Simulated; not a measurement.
# Sm2O2, r2SCAN: a self-consistent calculation at fixed positions

Program: an electronic-structure code (development build), plane waves with its own PAW datasets. The cell is a known structure type with other elements put in, at an estimated volume. It was generated, and needn't be a real material.

## Input

Lengths are in Å, energies in eV and positions fractional. Keys for the starting density, mixing and convergence are left out.

```yaml
crystal:
  lattice:
    - [5.02325316, 2.51162658, 2.51162658]
    - [2.51162658, 5.02325316, 2.51162658]
    - [2.51162658, 2.51162658, 5.02325316]
  atoms:
    - { symbol: Sm, position: [0.0, 0.0, 0.0], spin: 5.0 }
    - { symbol: Sm, position: [0.5, 0.5, 0.5], spin: 5.0 }
    - { symbol: O, position: [0.25, 0.25, 0.25] }
    - { symbol: O, position: [0.75, 0.75, 0.75] }
kpoints:
  mp_grid: { grid: [6, 6, 6], shift: [0.5, 0.5, 0.5] }
magnetization:
  spin_polarized: true
scf:
  occupations: { method: fermi_dirac, width: 0.0873 }
hamiltonian:
  pseudopotentials: { kind: paw }
  xc: r2scan
basis:
  ecutwfc: 500
```

## Result

- Free energy: -17660.6988 eV per cell, -4415.1747 eV per atom (its zero depends on the PAW datasets)
- Energy extrapolated to zero smearing: -17660.6453 eV per cell
- Valence electrons: 44
- k-points at the start of the run: 108 (the crystal's symmetry wasn't imposed)
- Spin: collinear
- Total spin moment of the cell: about 11.7 μB

Electrons near each atom are the smooth valence density's integral over a sphere (radii in Å: Sm 1.40, O 0.95). The spheres may overlap, only waves up to 11 Å⁻¹ are summed, and the values aren't ionic charges. The spin moments are the program's own, from other spheres that don't overlap.

| Atom | Electrons | Spin moment, μB |
|---|---|---|
| Sm 1 | 13.87 | 5.52 |
| Sm 2 | 13.87 | 5.52 |
| O 3 | 5.69 | -0.07 |
| O 4 | 5.69 | -0.07 |

Long-wave Fourier components of the smooth valence density, as its integral over the cell times exp(-iG·r), in electrons:

| h k l | d, Å | Re | Im |
|---|---|---|---|
| 2 2 2 | 2.900 | 8.12 | 0.00 |
| 0 1 1 | 2.900 | 8.12 | 0.00 |
| 1 0 1 | 2.900 | 8.11 | 0.00 |
| 1 1 0 | 2.900 | 8.11 | 0.00 |
| 1 1 2 | 2.512 | 22.5 | 0.00 |
| 1 2 1 | 2.512 | 22.5 | 0.00 |
| 2 1 1 | 2.512 | 22.5 | 0.00 |
| 2 2 3 | 1.933 | -0.02 | 0.00 |
| 2 3 2 | 1.933 | 0.02 | 0.00 |
| 2 3 3 | 1.776 | 13.1 | 0.00 |
| 3 2 3 | 1.776 | 13.1 | 0.00 |
| 3 3 2 | 1.776 | 13.1 | 0.00 |
| 0 1 -1 | 1.776 | 13.1 | 0.00 |
| 1 0 -1 | 1.776 | 13.1 | 0.00 |

This state isn't known to be the ground state. An open f shell has many self-consistent states, and a run often ends in a higher one.
